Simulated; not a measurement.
# B3C2Y2AuRhS2, PBE: a self-consistent calculation at fixed positions

Program: an electronic-structure code (development build), plane waves with its own PAW datasets. The cell is a stack of two films. It was generated, and needn't be a real material.

## Input

Lengths are in Å, energies in eV and positions fractional. Keys for the starting density, mixing and convergence are left out.

```yaml
crystal:
  lattice:
    - [7.453937, 0.08391, -0.085203]
    - [0.041098, 3.516822, -0.016351]
    - [-0.08237, -0.032273, 7.024527]
  atoms:
    - { symbol: B, position: [0.656114, 0.806485, 0.223969] }
    - { symbol: C, position: [0.456504, 0.880192, 0.270493] }
    - { symbol: C, position: [0.847081, 0.823773, 0.186213] }
    - { symbol: B, position: [0.251963, 0.924834, 0.315017] }
    - { symbol: B, position: [0.061581, 0.89947, 0.127621] }
    - { symbol: "Y", position: [0.954749, 0.397655, 0.39133] }
    - { symbol: "Y", position: [0.331148, 0.306709, 0.052054] }
    - { symbol: Au, position: [0.004818, 0.65345, 0.733043] }
    - { symbol: Rh, position: [0.532195, 0.131127, 0.774629] }
    - { symbol: S, position: [0.317099, 0.634164, 0.635661] }
    - { symbol: S, position: [0.699684, 0.591184, 0.817613] }
kpoints:
  mp_grid: { grid: [3, 5, 3], shift: [0.0, 0.0, 0.0] }
magnetization:
  spin_polarized: false
scf:
  occupations: { method: fermi_dirac }
  lower_state_search: "off"
hamiltonian:
  pseudopotentials: { kind: paw }
  xc: pbe
basis:
  ecutwfc: 420
```

## Result

- Free energy: -30021.6742 eV per cell, -2729.2431 eV per atom (its zero depends on the PAW datasets)
- Energy extrapolated to zero smearing: -30021.6045 eV per cell
- Valence electrons: 87
- k-points at the start of the run: 23
- Spin: not polarised

Electrons near each atom are the smooth valence density's integral over a sphere (radii in Å: B 1.15, C 1.06, Y 1.40, Au 1.40, Rh 1.40, S 1.32). The spheres may overlap, only waves up to 11 Å⁻¹ are summed, and the values aren't ionic charges.

| Atom | Electrons |
|---|---|
| B 1 | 3.32 |
| C 2 | 3.99 |
| C 3 | 4.06 |
| B 4 | 2.96 |
| B 5 | 2.79 |
| Y 6 | 9.09 |
| Y 7 | 9.12 |
| Au 8 | 17.94 |
| Rh 9 | 16.65 |
| S 10 | 5.28 |
| S 11 | 5.74 |

Long-wave Fourier components of the smooth valence density, as its integral over the cell times exp(-iG·r), in electrons:

| h k l | d, Å | Re | Im |
|---|---|---|---|
| 1 0 0 | 7.451 | 2.27 | -2.23 |
| 0 0 1 | 7.023 | 3.09 | 18.3 |
| 1 0 -1 | 5.170 | -7.28 | 1.57 |
| 1 0 1 | 5.053 | -13.7 | -4.86 |
| 2 0 0 | 3.725 | 22.4 | 5.25 |
| 0 1 0 | 3.516 | -4.61 | 4.23 |
| 0 0 2 | 3.511 | -28.1 | -0.02 |
| 2 0 -1 | 3.323 | -16.0 | -17.8 |
| 2 0 1 | 3.260 | 4.65 | 16.2 |
| 1 1 0 | 3.208 | -19.7 | 16.7 |
| 1 0 -2 | 3.205 | 7.50 | -6.26 |
| 0 1 -1 | 3.155 | 6.70 | 0.60 |
| 1 -1 0 | 3.152 | -13.8 | -15.0 |
| 1 0 2 | 3.149 | -7.19 | -9.00 |

This state isn't known to be the ground state.
